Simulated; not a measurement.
# Rh2Lu2, LDA: a self-consistent calculation at fixed positions

Program: an electronic-structure code (development build), plane waves with its own PAW datasets. The cell is strained, with displaced atoms. It was generated, and needn't be a real material.

## Input

Lengths are in Å, energies in eV and positions fractional. Keys for the starting density, mixing and convergence are left out.

```yaml
crystal:
  lattice:
    - [6.894965, -0.059221, 0.025242]
    - [-0.029611, 3.371345, 0.052639]
    - [0.012621, 0.052639, 3.277226]
  atoms:
    - { symbol: Rh, position: [0.232257, 0.538426, 0.437387], spin: 1, spin_axis: [1.0, 0.0, 0.0] }
    - { symbol: Rh, position: [0.75123, 0.41471, 0.549671], spin: 1, spin_axis: [1.0, 0.0, 0.0] }
    - { symbol: Lu, position: [0.01215, 0.994078, 0.023503] }
    - { symbol: Lu, position: [0.451144, 0.079682, 0.022872] }
kpoints:
  mp_grid: { grid: [3, 5, 6], shift: [0.0, 0.0, 0.5] }
magnetization:
  noncollinear: true
  spin_orbit: false
  spin_spiral: { q: [0.166667, 0.0, 0.0] }
scf:
  occupations: { method: methfessel_paxton, width: 0.0172 }
hamiltonian:
  pseudopotentials: { kind: paw }
  xc: lda
basis:
  ecutwfc: 420
```

## Result

- Free energy: -41545.8327 eV per cell, -10386.4582 eV per atom (its zero depends on the PAW datasets)
- Energy extrapolated to zero smearing: -41545.8327 eV per cell
- Valence electrons: 84
- k-points at the start of the run: 45
- Spin: spinor wavefunctions, with every site's spin moment under 0.01 μB

Electrons near each atom are the smooth valence density's integral over a sphere (radii in Å: Rh 1.40, Lu 1.40). The spheres may overlap, only waves up to 11 Å⁻¹ are summed, and the values aren't ionic charges.

| Atom | Electrons |
|---|---|
| Rh 1 | 16.52 |
| Rh 2 | 16.14 |
| Lu 3 | 23.19 |
| Lu 4 | 23.15 |

Long-wave Fourier components of the smooth valence density, as the integral over the cell of the density times exp(-iG·r), in electrons:

| h k l | d, Å | Re | Im |
|---|---|---|---|
| 1 0 0 | 6.894 | 2.86 | -8.53 |
| 2 0 0 | 3.447 | 9.86 | 5.42 |
| 0 1 0 | 3.370 | 12.9 | -11.3 |
| 0 0 1 | 3.276 | 14.2 | -6.17 |
| 1 -1 0 | 3.049 | -4.15 | -13.6 |
| 1 1 0 | 3.007 | 7.16 | 4.06 |
| 1 0 1 | 2.968 | -8.74 | -7.38 |
| 1 0 -1 | 2.950 | 7.86 | -6.13 |
| 2 -1 0 | 2.431 | 36.3 | 9.93 |
| 2 1 0 | 2.389 | 45.1 | 4.01 |
| 0 1 1 | 2.387 | 43.1 | -7.26 |
| 2 0 1 | 2.384 | 42.0 | 4.51 |
| 2 0 -1 | 2.365 | 41.5 | 10.9 |
| 0 1 -1 | 2.312 | 39.4 | -1.11 |

This state isn't known to be the ground state.
